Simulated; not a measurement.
# Cs4Ga4H8, r2SCAN: a self-consistent calculation at fixed positions

Program: an electronic-structure code (development build), plane waves with its own PAW datasets. The cell is a known structure type with other elements put in, at an estimated volume. It was generated, and needn't be a real material.

## Input

Lengths are in Å, energies in eV and positions fractional. Keys for the starting density, mixing and convergence are left out.

```yaml
crystal:
  lattice:
    - [7.57775, 0.0, 0.0]
    - [0.0, 4.558484, 0.0]
    - [0.0, 0.0, 9.705611]
  atoms:
    - { symbol: Cs, position: [0.3828, 0.25, 0.1734] }
    - { symbol: Cs, position: [0.1172, 0.75, 0.6734] }
    - { symbol: Cs, position: [0.8828, 0.25, 0.3266] }
    - { symbol: Cs, position: [0.6172, 0.75, 0.8266] }
    - { symbol: Ga, position: [0.4365, 0.25, 0.5351] }
    - { symbol: Ga, position: [0.0635, 0.75, 0.0351] }
    - { symbol: Ga, position: [0.9365, 0.25, 0.9649] }
    - { symbol: Ga, position: [0.5635, 0.75, 0.4649] }
    - { symbol: H, position: [0.2229, 0.25, 0.4822] }
    - { symbol: H, position: [0.2771, 0.75, 0.9822] }
    - { symbol: H, position: [0.7229, 0.25, 0.0178] }
    - { symbol: H, position: [0.7771, 0.75, 0.5178] }
    - { symbol: H, position: [0.1044, 0.75, 0.2056] }
    - { symbol: H, position: [0.3956, 0.25, 0.7056] }
    - { symbol: H, position: [0.6044, 0.75, 0.2944] }
    - { symbol: H, position: [0.8956, 0.25, 0.7944] }
kpoints:
  mp_grid: { grid: [3, 4, 2], shift: [0.0, 0.5, 0.0] }
magnetization:
  spin_polarized: false
scf:
  occupations: { method: fermi_dirac, width: 0.0142 }
  lower_state_search: "off"
hamiltonian:
  pseudopotentials: { kind: paw }
  xc: r2scan
basis:
  ecutwfc: 500
```

## Result

- Free energy: -38037.3944 eV per cell, -2377.3372 eV per atom (its zero depends on the PAW datasets)
- Energy extrapolated to zero smearing: -38037.3944 eV per cell
- Valence electrons: 96
- k-points at the start of the run: 8
- Spin: not polarised

Electrons near each atom are the smooth valence density's integral over a sphere (radii in Å: Cs 1.40, Ga 1.40, H 0.66). The spheres may overlap, only waves up to 11 Å⁻¹ are summed, and the values aren't ionic charges.

| Atom | Electrons |
|---|---|
| Cs 1 | 6.70 |
| Cs 2 | 6.70 |
| Cs 3 | 6.70 |
| Cs 4 | 6.70 |
| Ga 5 | 12.26 |
| Ga 6 | 12.26 |
| Ga 7 | 12.26 |
| Ga 8 | 12.26 |
| H 9 | 0.67 |
| H 10 | 0.67 |
| H 11 | 0.67 |
| H 12 | 0.67 |
| H 13 | 0.67 |
| H 14 | 0.67 |
| H 15 | 0.67 |
| H 16 | 0.67 |

Long-wave Fourier components of the smooth valence density, as its integral over the cell times exp(-iG·r), in electrons:

| h k l | d, Å | Re | Im |
|---|---|---|---|
| 1 0 1 | 5.973 | 33.5 | 0.00 |
| 1 0 -1 | 5.973 | 33.5 | 0.00 |
| 0 0 2 | 4.853 | 27.9 | 0.00 |
| 0 1 1 | 4.126 | -4.94 | 0.00 |
| 0 1 -1 | 4.126 | 4.94 | 0.00 |
| 1 0 2 | 4.087 | -17.9 | 0.00 |
| 1 0 -2 | 4.087 | 17.9 | 0.00 |
| 2 0 0 | 3.789 | 27.8 | 0.00 |
| 1 1 1 | 3.624 | 13.9 | 0.00 |
| 1 1 -1 | 3.624 | 13.9 | 0.00 |
| 1 -1 1 | 3.624 | -13.9 | 0.00 |
| 1 -1 -1 | 3.624 | -13.9 | 0.00 |
| 2 0 1 | 3.530 | 4.54 | 0.00 |
| 2 0 -1 | 3.530 | -4.54 | 0.00 |

This state isn't known to be the ground state.
